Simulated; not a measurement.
# HgSb4SnRb2, PBE: a self-consistent calculation at fixed positions

Program: an electronic-structure code (development build), plane waves with its own PAW datasets. The cell is a known structure type with other elements put in, at an estimated volume. It was generated, and needn't be a real material.

## Input

Lengths are in Å, energies in eV and positions fractional. Keys for the starting density, mixing and convergence are left out.

```yaml
crystal:
  lattice:
    - [-4.240073, 4.240073, 3.556612]
    - [4.240073, -4.240073, 3.556612]
    - [4.240073, 4.240073, -3.556612]
  atoms:
    - { symbol: Hg, position: [0.0, 0.0, 0.0] }
    - { symbol: Sb, position: [0.4297, 0.4297, 0.3422] }
    - { symbol: Sb, position: [0.5703, 0.9125, 0.0] }
    - { symbol: Sb, position: [0.0875, 0.0875, 0.6578] }
    - { symbol: Sb, position: [0.9125, 0.5703, 0.0] }
    - { symbol: Sn, position: [0.5, 0.5, 0.0] }
    - { symbol: Rb, position: [0.0, 0.5, 0.5] }
    - { symbol: Rb, position: [0.5, 0.0, 0.5] }
kpoints:
  mp_grid: { grid: [4, 4, 3], shift: [0.0, 0.0, 0.5] }
magnetization:
  spin_polarized: false
scf:
  occupations: { method: fermi_dirac, width: 0.1233 }
  lower_state_search: "off"
hamiltonian:
  pseudopotentials: { kind: paw }
  xc: pbe
basis:
  ecutwfc: 420
```

## Result

- Free energy: -52309.1285 eV per cell, -6538.6411 eV per atom (its zero depends on the PAW datasets)
- Energy extrapolated to zero smearing: -52308.9668 eV per cell
- Valence electrons: 112
- k-points at the start of the run: 17
- Spin: not polarised

Electrons near each atom are the smooth valence density's integral over a sphere (radii in Å: Hg 1.40, Sb 1.40, Sn 1.40, Rb 1.40). The spheres may overlap, only waves up to 11 Å⁻¹ are summed, and the values aren't ionic charges.

| Atom | Electrons |
|---|---|
| Hg 1 | 18.70 |
| Sb 2 | 13.12 |
| Sb 3 | 13.12 |
| Sb 4 | 13.12 |
| Sb 5 | 13.12 |
| Sn 6 | 12.47 |
| Rb 7 | 7.51 |
| Rb 8 | 7.51 |

Long-wave Fourier components of the smooth valence density, as its integral over the cell times exp(-iG·r), in electrons:

| h k l | d, Å | Re | Im |
|---|---|---|---|
| 0 0 1 | 5.996 | 26.8 | 0.00 |
| 1 -1 0 | 5.996 | 26.9 | 0.00 |
| 0 1 0 | 5.450 | 4.29 | 0.00 |
| 0 1 -1 | 5.450 | 4.29 | 0.00 |
| 1 0 0 | 5.450 | 4.29 | 0.00 |
| 1 0 -1 | 5.450 | 4.29 | 0.00 |
| 1 -1 1 | 4.240 | 13.0 | 0.00 |
| 1 -1 -1 | 4.240 | 13.0 | 0.00 |
| 1 1 -1 | 3.557 | -6.79 | 0.00 |
| 0 1 1 | 3.346 | 5.21 | 28.4 |
| 0 1 -2 | 3.346 | 5.21 | 28.4 |
| 1 0 1 | 3.346 | 5.21 | 28.4 |
| 1 0 -2 | 3.346 | 5.21 | 28.4 |
| 1 -2 0 | 3.346 | 5.21 | 28.4 |

This state isn't known to be the ground state.
